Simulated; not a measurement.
# N8Si4Zn4, RPBE: a self-consistent calculation at fixed positions

Program: an electronic-structure code (development build), plane waves with its own PAW datasets. The cell is a known structure type with other elements put in, at an estimated volume. It was generated, and needn't be a real material.

## Input

Lengths are in Å, energies in eV and positions fractional. Keys for the starting density, mixing and convergence are left out.

```yaml
crystal:
  lattice:
    - [5.248572, 0.0, 0.0]
    - [0.0, 6.441902, 0.0]
    - [0.0, 0.0, 4.96301]
  atoms:
    - { symbol: "N", position: [0.04855, 0.09562, 0.3472] }
    - { symbol: "N", position: [0.95145, 0.90438, 0.8472] }
    - { symbol: "N", position: [0.45145, 0.59562, 0.8472] }
    - { symbol: "N", position: [0.54855, 0.40438, 0.3472] }
    - { symbol: "N", position: [0.10859, 0.65527, 0.4102] }
    - { symbol: "N", position: [0.89141, 0.34473, 0.9102] }
    - { symbol: "N", position: [0.39141, 0.15527, 0.9102] }
    - { symbol: "N", position: [0.60859, 0.84473, 0.4102] }
    - { symbol: Si, position: [0.0693, 0.1249, 0.0] }
    - { symbol: Si, position: [0.9307, 0.8751, 0.5] }
    - { symbol: Si, position: [0.4307, 0.6249, 0.5] }
    - { symbol: Si, position: [0.5693, 0.3751, 0.0] }
    - { symbol: Zn, position: [0.08448, 0.62255, 0.9866] }
    - { symbol: Zn, position: [0.91552, 0.37745, 0.4866] }
    - { symbol: Zn, position: [0.41552, 0.12255, 0.4866] }
    - { symbol: Zn, position: [0.58448, 0.87745, 0.9866] }
kpoints:
  mp_grid: { grid: [4, 3, 4], shift: [0.5, 0.5, 0.0] }
magnetization:
  spin_polarized: false
scf:
  occupations: { method: fermi_dirac }
  lower_state_search: "off"
hamiltonian:
  pseudopotentials: { kind: paw }
  xc: rpbe
basis:
  ecutwfc: 420
```

## Result

- Free energy: -18948.7488 eV per cell, -1184.2968 eV per atom (its zero depends on the PAW datasets)
- Energy extrapolated to zero smearing: -18948.7488 eV per cell
- Valence electrons: 104
- k-points at the start of the run: 12
- Spin: not polarised

Electrons near each atom are the smooth valence density's integral over a sphere (radii in Å: N 1.02, Si 1.40, Zn 1.40). The spheres may overlap, only waves up to 11 Å⁻¹ are summed, and the values aren't ionic charges.

| Atom | Electrons |
|---|---|
| N 1 | 5.23 |
| N 2 | 5.23 |
| N 3 | 5.23 |
| N 4 | 5.23 |
| N 5 | 5.17 |
| N 6 | 5.17 |
| N 7 | 5.17 |
| N 8 | 5.17 |
| Si 9 | 5.68 |
| Si 10 | 5.68 |
| Si 11 | 5.68 |
| Si 12 | 5.68 |
| Zn 13 | 11.65 |
| Zn 14 | 11.65 |
| Zn 15 | 11.65 |
| Zn 16 | 11.65 |

Long-wave Fourier components of the smooth valence density, as its integral over the cell times exp(-iG·r), in electrons:

| h k l | d, Å | Re | Im |
|---|---|---|---|
| 1 1 0 | 4.069 | -13.2 | 0.00 |
| 1 -1 0 | 4.069 | -13.2 | 0.00 |
| 0 1 1 | 3.932 | -2.56 | 15.3 |
| 0 1 -1 | 3.932 | 2.56 | 15.3 |
| 0 2 0 | 3.221 | 0.98 | 0.00 |
| 1 1 1 | 3.147 | -1.31 | 8.89 |
| 1 1 -1 | 3.147 | 1.31 | 8.89 |
| 1 -1 1 | 3.147 | -1.31 | 8.89 |
| 1 -1 -1 | 3.147 | 1.31 | 8.89 |
| 1 2 0 | 2.745 | -28.9 | 0.00 |
| 1 -2 0 | 2.745 | 28.9 | 0.00 |
| 2 0 0 | 2.624 | 29.7 | 0.00 |
| 0 0 2 | 2.482 | 32.6 | 26.8 |
| 2 1 0 | 2.430 | 22.9 | 0.00 |

This state isn't known to be the ground state.
